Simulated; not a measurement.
# Rb2TeBr6, r2SCAN: a self-consistent calculation at fixed positions

Program: an electronic-structure code (development build), plane waves with its own PAW datasets. The cell is disordered. It was generated, and needn't be a real material.

## Input

Lengths are in Å, energies in eV and positions fractional. Keys for the starting density, mixing and convergence are left out.

```yaml
crystal:
  lattice:
    - [6.541807, 1.231451, -0.322894]
    - [0.062691, 8.11407, -0.069984]
    - [0.416797, 0.067113, 5.915864]
  atoms:
    - { symbol: Rb, position: [0.715455, 0.870761, 0.093752] }
    - { symbol: Rb, position: [0.296521, 0.231727, 0.632462] }
    - { symbol: Te, position: [0.952981, 0.644517, 0.586411] }
    - { symbol: Br, position: [0.177509, 0.026547, 0.136452] }
    - { symbol: Br, position: [0.194368, 0.511602, 0.144768] }
    - { symbol: Br, position: [0.724467, 0.399383, 0.804357] }
    - { symbol: Br, position: [0.836009, 0.073696, 0.589735] }
    - { symbol: Br, position: [0.667639, 0.382727, 0.288007] }
    - { symbol: Br, position: [0.300855, 0.769337, 0.79517] }
kpoints:
  mp_grid: { grid: [3, 3, 3], shift: [0.5, 0.0, 0.5] }
magnetization:
  spin_polarized: false
scf:
  occupations: { method: fermi_dirac }
  lower_state_search: "off"
hamiltonian:
  pseudopotentials: { kind: paw }
  xc: r2scan
total_charge: 1
basis:
  ecutwfc: 500
```

## Result

- Free energy: -30315.8196 eV per cell, -3368.4244 eV per atom (its zero depends on the PAW datasets)
- Energy extrapolated to zero smearing: -30315.6960 eV per cell
- Valence electrons: 75
- k-points at the start of the run: 14
- Spin: not polarised

Electrons near each atom are the smooth valence density's integral over a sphere (radii in Å: Rb 1.40, Te 1.40, Br 1.40). The spheres may overlap, only waves up to 11 Å⁻¹ are summed, and the values aren't ionic charges.

| Atom | Electrons |
|---|---|
| Rb 1 | 7.44 |
| Rb 2 | 7.44 |
| Te 3 | 13.66 |
| Br 4 | 5.91 |
| Br 5 | 5.87 |
| Br 6 | 5.83 |
| Br 7 | 5.92 |
| Br 8 | 5.84 |
| Br 9 | 5.85 |

Long-wave Fourier components of the smooth valence density, as its integral over the cell times exp(-iG·r), in electrons:

| h k l | d, Å | Re | Im |
|---|---|---|---|
| 0 1 0 | 7.962 | -5.90 | 4.28 |
| 1 0 0 | 6.538 | 11.6 | 3.54 |
| 0 0 1 | 5.929 | -5.94 | 7.58 |
| 1 1 0 | 5.611 | -4.83 | 7.44 |
| 0 1 -1 | 4.758 | 7.96 | 5.10 |
| 0 1 1 | 4.753 | 3.54 | -0.53 |
| 1 -1 0 | 4.634 | -1.88 | -11.3 |
| 1 0 1 | 4.442 | -8.61 | 0.23 |
| 1 0 -1 | 4.344 | -10.0 | -7.62 |
| 1 1 1 | 4.114 | 5.52 | -9.06 |
| 1 1 -1 | 4.038 | 6.21 | -5.49 |
| 0 2 0 | 3.981 | 0.00 | -2.99 |
| 1 2 0 | 3.735 | -4.24 | -12.0 |
| 1 -1 1 | 3.681 | 7.52 | 5.63 |

This state isn't known to be the ground state.
